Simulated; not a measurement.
# Cd2S2O2, r2SCAN: a self-consistent calculation at fixed positions

Program: an electronic-structure code (development build), plane waves with its own PAW datasets. The cell is a known structure type with other elements put in, then strained and with its atoms displaced. It was generated, and needn't be a real material.

## Input

Lengths are in Å, energies in eV and positions fractional. Keys for the starting density, mixing and convergence are left out.

```yaml
crystal:
  lattice:
    - [3.819054, 0.01319, 0.035312]
    - [0.01319, 3.866012, 0.011745]
    - [0.061645, 0.020504, 6.705779]
  atoms:
    - { symbol: Cd, position: [0.191794, 0.224209, 0.135928] }
    - { symbol: Cd, position: [0.77448, 0.76316, 0.771292] }
    - { symbol: S, position: [0.250065, 0.292013, 0.600615] }
    - { symbol: S, position: [0.729627, 0.690274, 0.41568] }
    - { symbol: O, position: [0.722881, 0.275124, 0.983481] }
    - { symbol: O, position: [0.245668, 0.706259, 0.019633] }
kpoints:
  mp_grid: { grid: [5, 5, 3], shift: [0.0, 0.5, 0.5] }
magnetization:
  spin_polarized: false
scf:
  occupations: { method: fermi_dirac }
  lower_state_search: "off"
hamiltonian:
  pseudopotentials: { kind: paw }
  xc: r2scan
basis:
  ecutwfc: 500
```

## Result

- Free energy: -19479.7801 eV per cell, -3246.6300 eV per atom (its zero depends on the PAW datasets)
- Energy extrapolated to zero smearing: -19479.6813 eV per cell
- Valence electrons: 64
- k-points at the start of the run: 38
- Spin: not polarised

Electrons near each atom are the smooth valence density's integral over a sphere (radii in Å: Cd 1.40, S 1.32, O 0.95). The spheres may overlap, only waves up to 11 Å⁻¹ are summed, and the values aren't ionic charges.

| Atom | Electrons |
|---|---|
| Cd 1 | 18.89 |
| Cd 2 | 18.63 |
| S 3 | 4.99 |
| S 4 | 5.02 |
| O 5 | 5.54 |
| O 6 | 5.55 |

Long-wave Fourier components of the smooth valence density, as its integral over the cell times exp(-iG·r), in electrons:

| h k l | d, Å | Re | Im |
|---|---|---|---|
| 0 0 1 | 6.705 | 17.3 | 4.63 |
| 0 1 0 | 3.866 | -0.66 | -0.05 |
| 1 0 0 | 3.818 | 6.65 | 0.77 |
| 0 1 1 | 3.358 | -19.5 | -8.00 |
| 0 0 2 | 3.352 | -4.07 | -10.9 |
| 1 0 1 | 3.345 | -18.7 | -8.69 |
| 0 1 -1 | 3.340 | 21.9 | -7.16 |
| 1 0 -1 | 3.292 | 25.1 | -5.46 |
| 1 1 0 | 2.726 | -18.9 | -2.56 |
| 1 -1 0 | 2.708 | 20.7 | 1.36 |
| 1 0 2 | 2.543 | -22.0 | -13.6 |
| 1 1 1 | 2.541 | -5.79 | -5.99 |
| 0 1 2 | 2.540 | -19.1 | -11.3 |
| 0 1 -2 | 2.525 | 12.7 | -7.92 |

This state isn't known to be the ground state.
